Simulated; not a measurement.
# TmH2, a composed functional: a self-consistent calculation at fixed positions

Program: an electronic-structure code (development build), plane waves with its own PAW datasets. The cell is a known structure type with other elements put in, at an estimated volume. It was generated, and needn't be a real material.

## Input

Lengths are in Å, energies in eV and positions fractional. Keys for the starting density, mixing and convergence are left out.

```yaml
crystal:
  lattice:
    - [0.0, 2.580997, 2.580997]
    - [2.580997, 0.0, 2.580997]
    - [2.580997, 2.580997, 0.0]
  atoms:
    - { symbol: Tm, position: [0.0, 0.0, 0.0] }
    - { symbol: H, position: [0.25, 0.25, 0.25] }
    - { symbol: H, position: [0.75, 0.75, 0.75] }
kpoints:
  mp_grid: { grid: [6, 6, 6], shift: [0.0, 0.0, 0.0] }
magnetization:
  spin_polarized: false
scf:
  occupations: { method: gaussian, width: 0.0102 }
  lower_state_search: "off"
hamiltonian:
  pseudopotentials: { kind: paw }
  xc:
    exchange: { pbe: { weight: 1.0, kappa: 1.223, mu: 0.191 } }
    correlation: pbesol
basis:
  ecutwfc: 420
```

## Result

- Free energy: -12927.1305 eV per cell, -4309.0435 eV per atom (its zero depends on the PAW datasets)
- Energy extrapolated to zero smearing: -12927.1297 eV per cell
- Valence electrons: 25
- k-points at the start of the run: 16
- Spin: not polarised

Electrons near each atom are the smooth valence density's integral over a sphere (radii in Å: Tm 1.40, H 0.66). The spheres may overlap, only waves up to 11 Å⁻¹ are summed, and the values aren't ionic charges.

| Atom | Electrons |
|---|---|
| Tm 1 | 20.87 |
| H 2 | 0.69 |
| H 3 | 0.69 |

Long-wave Fourier components of the smooth valence density, as its integral over the cell times exp(-iG·r), in electrons:

| h k l | d, Å | Re | Im |
|---|---|---|---|
| 0 1 0 | 2.980 | 15.7 | 0.00 |
| 1 0 0 | 2.980 | 15.7 | 0.00 |
| 1 1 1 | 2.980 | 15.7 | 0.00 |
| 0 0 1 | 2.980 | 15.7 | 0.00 |
| 0 1 1 | 2.581 | 13.0 | 0.00 |
| 1 0 1 | 2.581 | 13.0 | 0.00 |
| 1 1 0 | 2.581 | 13.0 | 0.00 |
| 0 1 -1 | 1.825 | 11.4 | 0.00 |
| 1 0 -1 | 1.825 | 11.4 | 0.00 |
| 1 1 2 | 1.825 | 11.4 | 0.00 |
| 1 2 1 | 1.825 | 11.4 | 0.00 |
| 1 -1 0 | 1.825 | 11.4 | 0.00 |
| 2 1 1 | 1.825 | 11.4 | 0.00 |
| 0 1 2 | 1.556 | 8.62 | 0.00 |

This state isn't known to be the ground state.
